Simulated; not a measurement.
# Cl6Sc2Cs2, r2SCAN: a self-consistent calculation at fixed positions

Program: an electronic-structure code (development build), plane waves with its own PAW datasets. The cell is strained, with displaced atoms. It was generated, and needn't be a real material.

## Input

Lengths are in Å, energies in eV and positions fractional. Keys for the starting density, mixing and convergence are left out.

```yaml
crystal:
  lattice:
    - [7.346521, -0.028139, 0.026659]
    - [-3.697629, 6.372857, -0.01912]
    - [0.021925, -0.0055, 6.058066]
  atoms:
    - { symbol: Cl, position: [0.161218, 0.84018, 0.253177] }
    - { symbol: Cl, position: [0.317593, 0.157576, 0.75391] }
    - { symbol: Cl, position: [0.15844, 0.326595, 0.246809] }
    - { symbol: Cl, position: [0.840364, 0.15884, 0.761128] }
    - { symbol: Cl, position: [0.679639, 0.845922, 0.251006] }
    - { symbol: Cl, position: [0.835777, 0.681019, 0.747708] }
    - { symbol: Sc, position: [0.009686, 0.999963, 0.009915] }
    - { symbol: Sc, position: [0.999897, 0.99922, 0.491516] }
    - { symbol: Cs, position: [0.331431, 0.662209, 0.74338] }
    - { symbol: Cs, position: [0.668204, 0.336891, 0.257056] }
kpoints:
  mp_grid: { grid: [3, 3, 3], shift: [0.5, 0.0, 0.0] }
magnetization:
  spin_polarized: false
scf:
  occupations: { method: fermi_dirac }
  lower_state_search: "off"
hamiltonian:
  pseudopotentials: { kind: paw }
  xc: r2scan
basis:
  ecutwfc: 500
```

## Result

- Free energy: -22177.0694 eV per cell, -2217.7069 eV per atom (its zero depends on the PAW datasets)
- Energy extrapolated to zero smearing: -22177.0402 eV per cell
- Valence electrons: 82
- k-points at the start of the run: 14
- Spin: not polarised

Electrons near each atom are the smooth valence density's integral over a sphere (radii in Å: Cl 1.28, Sc 1.40, Cs 1.40). The spheres may overlap, only waves up to 11 Å⁻¹ are summed, and the values aren't ionic charges.

| Atom | Electrons |
|---|---|
| Cl 1 | 6.31 |
| Cl 2 | 6.30 |
| Cl 3 | 6.29 |
| Cl 4 | 6.28 |
| Cl 5 | 6.30 |
| Cl 6 | 6.29 |
| Sc 7 | 9.76 |
| Sc 8 | 9.73 |
| Cs 9 | 6.68 |
| Cs 10 | 6.68 |

Long-wave Fourier components of the smooth valence density, as its integral over the cell times exp(-iG·r), in electrons:

| h k l | d, Å | Re | Im |
|---|---|---|---|
| 1 -1 0 | 6.382 | 19.8 | -0.14 |
| 0 1 0 | 6.359 | 19.7 | 0.09 |
| 1 0 0 | 6.340 | 20.0 | -0.50 |
| 0 0 1 | 6.058 | -0.12 | -1.06 |
| 1 -1 1 | 4.410 | -0.62 | -0.36 |
| 1 0 1 | 4.392 | 1.11 | -1.41 |
| 0 1 -1 | 4.390 | 1.17 | 0.13 |
| 0 1 1 | 4.382 | -0.36 | -1.56 |
| 1 -1 -1 | 4.378 | 0.89 | 0.34 |
| 1 0 -1 | 4.368 | -0.47 | 0.57 |
| 1 -2 0 | 3.684 | 14.4 | -0.79 |
| 2 -1 0 | 3.673 | 14.3 | -0.54 |
| 1 1 0 | 3.659 | 14.3 | -0.32 |
| 2 -2 0 | 3.191 | -1.88 | -1.22 |

This state isn't known to be the ground state.
